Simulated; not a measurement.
# MnO6MoBa2, r2SCAN: a self-consistent calculation at fixed positions

Program: an electronic-structure code (development build), plane waves with its own PAW datasets. The cell is strained, with displaced atoms. It was generated, and needn't be a real material.

## Input

Lengths are in Å, energies in eV and positions fractional. Keys for the starting density, mixing and convergence are left out.

```yaml
crystal:
  lattice:
    - [-0.048456, 3.898421, 4.118301]
    - [4.263699, -0.055447, 4.125293]
    - [4.281811, 3.923525, -0.07356]
  atoms:
    - { symbol: Mn, position: [0.001136, 0.990271, 0.999982], spin: 4.5 }
    - { symbol: O, position: [0.735192, 0.267795, 0.270843], spin: 0.0 }
    - { symbol: O, position: [0.254443, 0.740501, 0.272618], spin: 0.0 }
    - { symbol: O, position: [0.25982, 0.727933, 0.734874], spin: 0.0 }
    - { symbol: O, position: [0.737797, 0.274559, 0.732397], spin: 0.0 }
    - { symbol: O, position: [0.272949, 0.260288, 0.72733], spin: 0.0 }
    - { symbol: O, position: [0.73585, 0.733394, 0.258117], spin: 0.0 }
    - { symbol: Mo, position: [0.490829, 0.504457, 0.494197], spin: 2.0 }
    - { symbol: Ba, position: [0.244021, 0.253176, 0.246722], spin: 0.0 }
    - { symbol: Ba, position: [0.746002, 0.746417, 0.76975], spin: 0.0 }
kpoints:
  mp_grid: { grid: [4, 4, 4], shift: [0.0, 0.0, 0.5] }
magnetization:
  spin_polarized: true
  magnetic_field: 346.0
scf:
  occupations: { method: cold, width: 0.0223 }
hamiltonian:
  pseudopotentials: { kind: paw }
  xc: r2scan
basis:
  ecutwfc: 500
```

## Result

- Free energy: -24222.9130 eV per cell, -2422.2913 eV per atom (its zero depends on the PAW datasets)
- Energy extrapolated to zero smearing: -24222.9130 eV per cell
- Valence electrons: 85
- k-points at the start of the run: 32
- Spin: collinear
- Total spin moment of the cell: about 5.0 μB

Electrons near each atom are the smooth valence density's integral over a sphere (radii in Å: Mn 1.40, O 0.95, Mo 1.40, Ba 1.40). The spheres may overlap, only waves up to 11 Å⁻¹ are summed, and the values aren't ionic charges. The spin moments are the program's own, from other spheres that don't overlap.

| Atom | Electrons | Spin moment, μB |
|---|---|---|
| Mn 1 | 14.12 | 4.06 |
| O 2 | 5.70 | 0.04 |
| O 3 | 5.82 | 0.02 |
| O 4 | 5.71 | 0.04 |
| O 5 | 5.75 | 0.03 |
| O 6 | 5.73 | 0.04 |
| O 7 | 5.72 | 0.04 |
| Mo 8 | 13.71 | 0.07 |
| Ba 9 | 7.36 | 0.00 |
| Ba 10 | 7.37 | 0.00 |

Long-wave Fourier components of the smooth valence density, as its integral over the cell times exp(-iG·r), in electrons:

| h k l | d, Å | Re | Im |
|---|---|---|---|
| 0 0 1 | 4.806 | -0.67 | -0.39 |
| 0 1 0 | 4.782 | -1.65 | 1.04 |
| 1 0 0 | 4.764 | -0.48 | -0.61 |
| 1 1 1 | 4.693 | -2.22 | 0.04 |
| 0 1 1 | 4.296 | 21.6 | 1.47 |
| 1 1 0 | 4.158 | 21.5 | 0.72 |
| 1 0 1 | 3.938 | 21.4 | 1.08 |
| 1 0 -1 | 3.012 | 15.8 | 1.38 |
| 1 2 1 | 2.964 | 15.6 | -0.16 |
| 1 -1 0 | 2.914 | 15.2 | -0.96 |
| 1 1 2 | 2.892 | 15.1 | 2.13 |
| 0 1 -1 | 2.888 | 15.1 | 1.27 |
| 2 1 1 | 2.831 | 14.5 | 1.69 |
| 1 -1 -1 | 2.573 | 4.55 | -0.80 |

This state isn't known to be the ground state.
